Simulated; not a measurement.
# CaB, r2SCAN: a self-consistent calculation at fixed positions

Program: an electronic-structure code (development build), plane waves with its own PAW datasets. The cell is a known structure type with other elements put in, then strained and with its atoms displaced. It was generated, and needn't be a real material.

## Input

Lengths are in Å, energies in eV and positions fractional. Keys for the starting density, mixing and convergence are left out.

```yaml
crystal:
  lattice:
    - [0.110388, 2.531641, 2.508444]
    - [2.647987, 0.04891, 2.569922]
    - [2.616944, 2.562077, 0.079952]
  atoms:
    - { symbol: Ca, position: [0.977545, 0.015998, 0.97419] }
    - { symbol: B, position: [0.485655, 0.559522, 0.474338] }
kpoints:
  mp_grid: { grid: [6, 6, 6], shift: [0.0, 0.5, 0.0] }
magnetization:
  spin_polarized: false
scf:
  occupations: { method: fermi_dirac }
  lower_state_search: "off"
hamiltonian:
  pseudopotentials: { kind: paw }
  xc: r2scan
basis:
  ecutwfc: 500
```

## Result

- Free energy: -1975.5395 eV per cell, -987.7698 eV per atom (its zero depends on the PAW datasets)
- Energy extrapolated to zero smearing: -1975.5064 eV per cell
- Valence electrons: 13
- k-points at the start of the run: 108
- Spin: not polarised

Electrons near each atom are the smooth valence density's integral over a sphere (radii in Å: Ca 1.40, B 1.15). The spheres may overlap, only waves up to 11 Å⁻¹ are summed, and the values aren't ionic charges.

| Atom | Electrons |
|---|---|
| Ca 1 | 8.79 |
| B 2 | 2.47 |

Long-wave Fourier components of the smooth valence density, as its integral over the cell times exp(-iG·r), in electrons:

| h k l | d, Å | Re | Im |
|---|---|---|---|
| 1 1 1 | 3.015 | 4.22 | 1.32 |
| 0 1 0 | 2.939 | 4.33 | -0.07 |
| 0 0 1 | 2.891 | 4.16 | 0.68 |
| 1 0 0 | 2.847 | 4.12 | 0.65 |
| 0 1 1 | 2.573 | 5.81 | 0.06 |
| 1 0 1 | 2.522 | 5.45 | 1.64 |
| 1 1 0 | 2.496 | 5.59 | -0.11 |
| 1 2 1 | 1.844 | 3.36 | 0.19 |
| 1 1 2 | 1.829 | 3.16 | 1.11 |
| 2 1 1 | 1.779 | 3.02 | 0.98 |
| 1 -1 0 | 1.774 | 3.08 | 0.82 |
| 0 1 -1 | 1.769 | 3.03 | -0.88 |
| 1 0 -1 | 1.744 | 3.09 | -0.08 |
| 1 2 2 | 1.584 | 2.20 | 0.64 |

This state isn't known to be the ground state.
